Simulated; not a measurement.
# V2Ca6N6, r2SCAN: a self-consistent calculation at fixed positions

Program: an electronic-structure code (development build), plane waves with its own PAW datasets. The cell matches entry 1005057 of the Crystallography Open Database, at 1.021 times its volume per atom.

## Input

Lengths are in Å, energies in eV and positions fractional. Keys for the starting density, mixing and convergence are left out.

```yaml
crystal:
  lattice:
    - [6.76298292, 0.0, 0.0]
    - [0.0, 5.09866689, 0.0]
    - [1.30492244, 0.0, 6.63896973]
  atoms:
    - { symbol: V, position: [0.8028, 0.25, 0.3028] }
    - { symbol: V, position: [0.1972, 0.75, 0.6972] }
    - { symbol: Ca, position: [0.3915, 0.25, 0.8915] }
    - { symbol: Ca, position: [0.6085, 0.75, 0.1085] }
    - { symbol: Ca, position: [0.9021, 0.25, 0.8297] }
    - { symbol: Ca, position: [0.0979, 0.75, 0.1703] }
    - { symbol: Ca, position: [0.3298, 0.25, 0.4022] }
    - { symbol: Ca, position: [0.6702, 0.75, 0.5978] }
    - { symbol: "N", position: [0.6268, 0.25, 0.1271] }
    - { symbol: "N", position: [0.3732, 0.75, 0.8729] }
    - { symbol: "N", position: [0.318, 0.75, 0.4315] }
    - { symbol: "N", position: [0.682, 0.25, 0.5685] }
    - { symbol: "N", position: [0.9317, 0.75, 0.8159] }
    - { symbol: "N", position: [0.0683, 0.25, 0.1841] }
kpoints:
  mp_grid: { grid: [3, 4, 3], shift: [0.5, 0.5, 0.5] }
magnetization:
  spin_polarized: false
scf:
  occupations: { method: fermi_dirac }
  lower_state_search: "off"
hamiltonian:
  pseudopotentials: { kind: paw }
  xc: r2scan
basis:
  ecutwfc: 500
```

## Result

- Free energy: -19090.6656 eV per cell, -1363.6190 eV per atom (its zero depends on the PAW datasets)
- Energy extrapolated to zero smearing: -19090.6647 eV per cell
- Valence electrons: 116
- k-points at the start of the run: 10
- Spin: not polarised

Electrons near each atom are the smooth valence density's integral over a sphere (radii in Å: V 1.40, Ca 1.40, N 1.02). The spheres may overlap, only waves up to 11 Å⁻¹ are summed, and the values aren't ionic charges.

| Atom | Electrons |
|---|---|
| V 1 | 13.33 |
| V 2 | 13.33 |
| Ca 3 | 8.52 |
| Ca 4 | 8.52 |
| Ca 5 | 8.52 |
| Ca 6 | 8.52 |
| Ca 7 | 8.52 |
| Ca 8 | 8.52 |
| N 9 | 4.91 |
| N 10 | 4.91 |
| N 11 | 4.85 |
| N 12 | 4.85 |
| N 13 | 4.86 |
| N 14 | 4.86 |

Long-wave Fourier components of the smooth valence density, as the integral over the cell of the density times exp(-iG·r), in electrons:

| h k l | d, Å | Re | Im |
|---|---|---|---|
| 0 0 1 | 6.639 | 1.71 | 0.00 |
| 1 0 0 | 6.636 | -1.86 | 0.00 |
| 1 0 1 | 5.224 | 10.6 | 0.00 |
| 1 0 -1 | 4.297 | -4.48 | 0.00 |
| 0 1 1 | 4.044 | -16.1 | 0.00 |
| 0 1 -1 | 4.044 | 16.1 | 0.00 |
| 1 1 0 | 4.043 | 16.0 | 0.00 |
| 1 -1 0 | 4.043 | -16.0 | 0.00 |
| 1 1 1 | 3.649 | -6.39 | 0.00 |
| 1 -1 1 | 3.649 | 6.39 | 0.00 |
| 0 0 2 | 3.320 | -14.4 | 0.00 |
| 2 0 0 | 3.318 | -14.2 | 0.00 |
| 1 1 -1 | 3.286 | 0.07 | 0.00 |
| 1 -1 -1 | 3.286 | -0.07 | 0.00 |

This state isn't known to be the ground state.
